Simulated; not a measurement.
# ScO2Li, PBE: a self-consistent calculation at fixed positions

Program: an electronic-structure code (development build), plane waves with its own PAW datasets. The cell is a known structure type with other elements put in, at an estimated volume. It was generated, and needn't be a real material.

## Input

Lengths are in Å, energies in eV and positions fractional. Keys for the starting density, mixing and convergence are left out.

```yaml
crystal:
  lattice:
    - [2.972029, 0.0, 0.0]
    - [-1.486015, 2.573859, 0.0]
    - [-1.486015, 0.857953, 5.158308]
  atoms:
    - { symbol: Sc, position: [0.5, 0.5, 0.5] }
    - { symbol: O, position: [0.2418, 0.7582, 0.7254] }
    - { symbol: O, position: [0.7582, 0.2418, 0.2746] }
    - { symbol: Li, position: [0.0, 0.0, 0.0] }
kpoints:
  mp_grid: { grid: [7, 7, 4], shift: [0.5, 0.5, 0.0] }
magnetization:
  spin_polarized: false
scf:
  occupations: { method: fermi_dirac }
  lower_state_search: "off"
hamiltonian:
  pseudopotentials: { kind: paw }
  xc: pbe
basis:
  ecutwfc: 420
```

## Result

- Free energy: -3482.0076 eV per cell, -870.5019 eV per atom (its zero depends on the PAW datasets)
- Energy extrapolated to zero smearing: -3482.0076 eV per cell
- Valence electrons: 26
- k-points at the start of the run: 60
- Spin: not polarised

Electrons near each atom are the smooth valence density's integral over a sphere (radii in Å: Sc 1.40, O 0.95, Li 1.40). The spheres may overlap, only waves up to 11 Å⁻¹ are summed, and the values aren't ionic charges.

| Atom | Electrons |
|---|---|
| Sc 1 | 10.45 |
| O 2 | 5.76 |
| O 3 | 5.76 |
| Li 4 | 2.97 |

Long-wave Fourier components of the smooth valence density, as the integral over the cell of the density times exp(-iG·r), in electrons:

| h k l | d, Å | Re | Im |
|---|---|---|---|
| 0 0 1 | 5.158 | -8.06 | 0.00 |
| 0 0 2 | 2.579 | -0.48 | 0.00 |
| 1 -1 -1 | 2.539 | -3.31 | 0.00 |
| 0 1 0 | 2.539 | -3.31 | 0.00 |
| 1 0 0 | 2.539 | -3.31 | 0.00 |
| 1 0 -1 | 2.442 | -0.79 | 0.00 |
| 1 -1 0 | 2.442 | -0.79 | 0.00 |
| 0 1 1 | 2.442 | -0.79 | 0.00 |
| 0 1 -1 | 2.143 | 12.6 | 0.00 |
| 1 0 1 | 2.143 | 12.6 | 0.00 |
| 1 -1 -2 | 2.143 | 12.6 | 0.00 |
| 0 1 2 | 1.979 | -0.97 | 0.00 |
| 1 0 -2 | 1.979 | -0.97 | 0.00 |
| 1 -1 1 | 1.979 | -0.97 | 0.00 |

This state isn't known to be the ground state.
